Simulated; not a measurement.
# Rh3BTb, r2SCAN: a self-consistent calculation at fixed positions

Program: an electronic-structure code (development build), plane waves with its own PAW datasets. The cell is strained, with displaced atoms. It was generated, and needn't be a real material.

## Input

Lengths are in Å, energies in eV and positions fractional. Keys for the starting density, mixing and convergence are left out.

```yaml
crystal:
  lattice:
    - [4.181153, 0.041025, 0.056681]
    - [0.041025, 4.11781, -0.017899]
    - [0.056681, -0.017899, 4.149126]
  atoms:
    - { symbol: Rh, position: [0.995978, 0.498746, 0.507857], spin: 1.0 }
    - { symbol: Rh, position: [0.507212, 0.990099, 0.507228], spin: -1.0 }
    - { symbol: Rh, position: [0.499899, 0.498248, 0.992982], spin: 1.0 }
    - { symbol: B, position: [0.499658, 0.501568, 0.508024], spin: 0.0 }
    - { symbol: Tb, position: [0.00104, 0.99442, 0.999835], spin: -6.0 }
kpoints:
  mp_grid: { grid: [4, 5, 4], shift: [0.0, 0.5, 0.0] }
magnetization:
  spin_polarized: true
scf:
  occupations: { method: methfessel_paxton, width: 0.1339 }
hamiltonian:
  pseudopotentials: { kind: paw }
  xc: r2scan
basis:
  ecutwfc: 500
```

## Result

- Free energy: -29363.2919 eV per cell, -5872.6584 eV per atom (its zero depends on the PAW datasets)
- Energy extrapolated to zero smearing: -29363.2918 eV per cell
- Valence electrons: 73
- k-points at the start of the run: 42
- Spin: collinear
- Total spin moment of the cell: about -5.9 μB

Electrons near each atom are the smooth valence density's integral over a sphere (radii in Å: Rh 1.40, B 1.15, Tb 1.40). The spheres may overlap, only waves up to 11 Å⁻¹ are summed, and the values aren't ionic charges. The spin moments are the program's own, from other spheres that don't overlap.

| Atom | Electrons | Spin moment, μB |
|---|---|---|
| Rh 1 | 16.56 | 0.08 |
| Rh 2 | 16.61 | 0.10 |
| Rh 3 | 16.59 | 0.07 |
| B 4 | 3.53 | -0.01 |
| Tb 5 | 16.84 | -6.07 |

Long-wave Fourier components of the smooth valence density, as its integral over the cell times exp(-iG·r), in electrons:

| h k l | d, Å | Re | Im |
|---|---|---|---|
| 1 0 0 | 4.179 | -1.05 | 0.84 |
| 0 0 1 | 4.148 | -1.03 | 1.97 |
| 0 1 0 | 4.117 | -1.08 | 1.09 |
| 1 0 1 | 2.985 | 2.02 | -1.33 |
| 1 1 0 | 2.963 | 2.04 | -0.10 |
| 0 1 -1 | 2.935 | 2.06 | 0.26 |
| 0 1 1 | 2.909 | 1.99 | -0.88 |
| 1 0 -1 | 2.905 | 2.02 | -0.33 |
| 1 -1 0 | 2.904 | 2.04 | 0.39 |
| 1 1 1 | 2.426 | 34.5 | 0.46 |
| 1 -1 1 | 2.408 | 34.1 | -1.63 |
| 1 1 -1 | 2.396 | 34.0 | 1.18 |
| 1 -1 -1 | 2.351 | 33.3 | -0.88 |
| 2 0 0 | 2.090 | 29.8 | -0.37 |

This state isn't known to be the ground state. An open f shell has many self-consistent states, and a run often ends in a higher one.
